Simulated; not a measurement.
# Cr2Te2Ni2Cl4, a composed functional: a self-consistent calculation at fixed positions

Program: an electronic-structure code (development build), plane waves with its own PAW datasets. The cell is a stack of two films. It was generated, and needn't be a real material.

## Input

Lengths are in Å, energies in eV and positions fractional. Keys for the starting density, mixing and convergence are left out.

```yaml
crystal:
  lattice:
    - [3.793499, 0.057509, -0.107363]
    - [-1.93418, -3.350157, 0.088299]
    - [-0.494175, -0.185464, 17.683805]
  atoms:
    - { symbol: Cr, position: [0.584386, 0.550685, 0.051787] }
    - { symbol: Cr, position: [0.63666, 0.521725, 0.246935] }
    - { symbol: Te, position: [0.283122, 0.89834, 0.145472] }
    - { symbol: Te, position: [0.934216, 0.19363, 0.356203] }
    - { symbol: Ni, position: [0.505139, 0.257517, 0.55509] }
    - { symbol: Ni, position: [0.107178, 0.487555, 0.848776] }
    - { symbol: Cl, position: [0.807516, 0.901323, 0.486048] }
    - { symbol: Cl, position: [0.414603, 0.24225, 0.770625] }
    - { symbol: Cl, position: [0.136523, 0.488201, 0.629771] }
    - { symbol: Cl, position: [0.758126, 0.823118, 0.916686] }
kpoints:
  mp_grid: { grid: [6, 5, 1], shift: [0.5, 0.0, 0.0] }
magnetization:
  spin_polarized: false
scf:
  occupations: { method: fermi_dirac, width: 0.131 }
  lower_state_search: "off"
hamiltonian:
  pseudopotentials: { kind: paw }
  xc: { exchange: r2scan, correlation: pbesol }
basis:
  ecutwfc: 500
```

## Result

- Free energy: -36824.6361 eV per cell, -3682.4636 eV per atom (its zero depends on the PAW datasets)
- Energy extrapolated to zero smearing: -36824.1366 eV per cell
- Valence electrons: 124
- k-points at the start of the run: 15
- Spin: not polarised

Electrons near each atom are the smooth valence density's integral over a sphere (radii in Å: Cr 1.40, Te 1.40, Ni 1.38, Cl 1.28). The spheres may overlap, only waves up to 11 Å⁻¹ are summed, and the values aren't ionic charges.

| Atom | Electrons |
|---|---|
| Cr 1 | 12.91 |
| Cr 2 | 12.93 |
| Te 3 | 14.22 |
| Te 4 | 14.05 |
| Ni 5 | 17.13 |
| Ni 6 | 17.13 |
| Cl 7 | 6.31 |
| Cl 8 | 6.19 |
| Cl 9 | 6.20 |
| Cl 10 | 6.26 |

Long-wave Fourier components of the smooth valence density, as its integral over the cell times exp(-iG·r), in electrons:

| h k l | d, Å | Re | Im |
|---|---|---|---|
| 0 0 1 | 17.660 | 2.07 | -7.75 |
| 0 0 2 | 8.830 | 0.56 | -1.26 |
| 0 0 3 | 5.887 | -21.4 | 12.7 |
| 0 0 4 | 4.415 | -15.0 | -30.3 |
| 0 0 5 | 3.532 | 1.16 | 0.70 |
| 1 -1 0 | 3.327 | 5.22 | -6.32 |
| 0 1 0 | 3.320 | -21.2 | -12.6 |
| 1 -1 -1 | 3.305 | 7.69 | 13.7 |
| 0 1 1 | 3.275 | -4.76 | 15.5 |
| 1 0 0 | 3.255 | -10.1 | 0.85 |
| 0 1 -1 | 3.251 | -20.4 | 35.4 |
| 1 -1 1 | 3.235 | -6.50 | -7.53 |
| 1 0 -1 | 3.223 | -12.6 | -13.8 |
| 1 0 1 | 3.179 | 15.0 | -1.32 |

This state isn't known to be the ground state.
